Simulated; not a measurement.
# Fe2Ni4O6, PBE +U: a self-consistent calculation at fixed positions

Program: an electronic-structure code (development build), plane waves with its own PAW datasets. The cell is a known structure type with other elements put in, at an estimated volume. It was generated, and needn't be a real material.

## Input

Lengths are in Å, energies in eV and positions fractional. Keys for the starting density, mixing and convergence are left out.

```yaml
crystal:
  lattice:
    - [3.84926161, 0.0, 0.0]
    - [0.0, 8.99764954, 0.0]
    - [0.0, 0.0, 3.06978603]
  atoms:
    - { symbol: Fe, position: [0.25, 0.25, 0.369] }
    - { symbol: Fe, position: [0.75, 0.75, 0.631] }
    - { symbol: Ni, position: [0.75, 0.086, 0.82] }
    - { symbol: Ni, position: [0.75, 0.414, 0.82] }
    - { symbol: Ni, position: [0.25, 0.914, 0.18] }
    - { symbol: Ni, position: [0.25, 0.586, 0.18] }
    - { symbol: O, position: [0.75, 0.25, 0.453] }
    - { symbol: O, position: [0.25, 0.75, 0.547] }
    - { symbol: O, position: [0.25, 0.094, 0.869] }
    - { symbol: O, position: [0.25, 0.406, 0.869] }
    - { symbol: O, position: [0.75, 0.906, 0.131] }
    - { symbol: O, position: [0.75, 0.594, 0.131] }
kpoints:
  mp_grid: { grid: [5, 2, 6], shift: [0.0, 0.5, 0.0] }
magnetization:
  spin_polarized: true
scf:
  occupations: { method: fermi_dirac }
hamiltonian:
  pseudopotentials: { kind: paw }
  xc: pbe
  hubbard:
    projectors: all-electron-ortho-atomic
    sites:
      - { species: Fe, l: d, u_eff: 2.98 }
      - { species: Ni, l: d, u_eff: 4.21 }
      - { species: O, l: p, u_eff: 5.33 }
basis:
  ecutwfc: 420
```

## Result

- Free energy: -35698.2798 eV per cell, -2974.8566 eV per atom (its zero depends on the PAW datasets)
- Energy extrapolated to zero smearing: -35698.2388 eV per cell
- Valence electrons: 140
- k-points at the start of the run: 30 (the crystal's symmetry wasn't imposed)
- Spin: collinear
- Total spin moment of the cell: about 0.0 μB

Electrons near each atom are the smooth valence density's integral over a sphere (radii in Å: Fe 1.40, Ni 1.38, O 0.95). The spheres may overlap, only waves up to 11 Å⁻¹ are summed, and the values aren't ionic charges. The spin moments are the program's own, from other spheres that don't overlap.

| Atom | Electrons | Spin moment, μB |
|---|---|---|
| Fe 1 | 16.04 | -3.40 |
| Fe 2 | 16.04 | 3.40 |
| Ni 3 | 18.31 | -1.58 |
| Ni 4 | 18.31 | 1.57 |
| Ni 5 | 18.31 | -1.57 |
| Ni 6 | 18.31 | 1.58 |
| O 7 | 5.95 | -0.10 |
| O 8 | 5.95 | 0.10 |
| O 9 | 5.92 | -0.19 |
| O 10 | 5.91 | 0.06 |
| O 11 | 5.91 | -0.06 |
| O 12 | 5.92 | 0.19 |

Long-wave Fourier components of the smooth valence density, as its integral over the cell times exp(-iG·r), in electrons:

| h k l | d, Å | Re | Im |
|---|---|---|---|
| 0 2 0 | 4.499 | -0.13 | -0.01 |
| 1 1 0 | 3.539 | 3.83 | 0.00 |
| 1 -1 0 | 3.539 | -3.83 | 0.00 |
| 0 0 1 | 3.070 | 11.4 | 0.00 |
| 0 1 1 | 2.905 | 13.1 | 0.01 |
| 0 1 -1 | 2.905 | -13.1 | -0.01 |
| 0 2 1 | 2.536 | 35.7 | -0.01 |
| 0 2 -1 | 2.536 | 35.7 | -0.01 |
| 1 0 1 | 2.400 | -44.2 | 0.00 |
| 1 0 -1 | 2.400 | 44.2 | 0.00 |
| 1 3 0 | 2.366 | 44.3 | 0.00 |
| 1 -3 0 | 2.366 | -44.3 | 0.00 |
| 1 1 1 | 2.319 | 10.6 | 0.00 |
| 1 1 -1 | 2.319 | 10.6 | 0.00 |

This state isn't known to be the ground state.
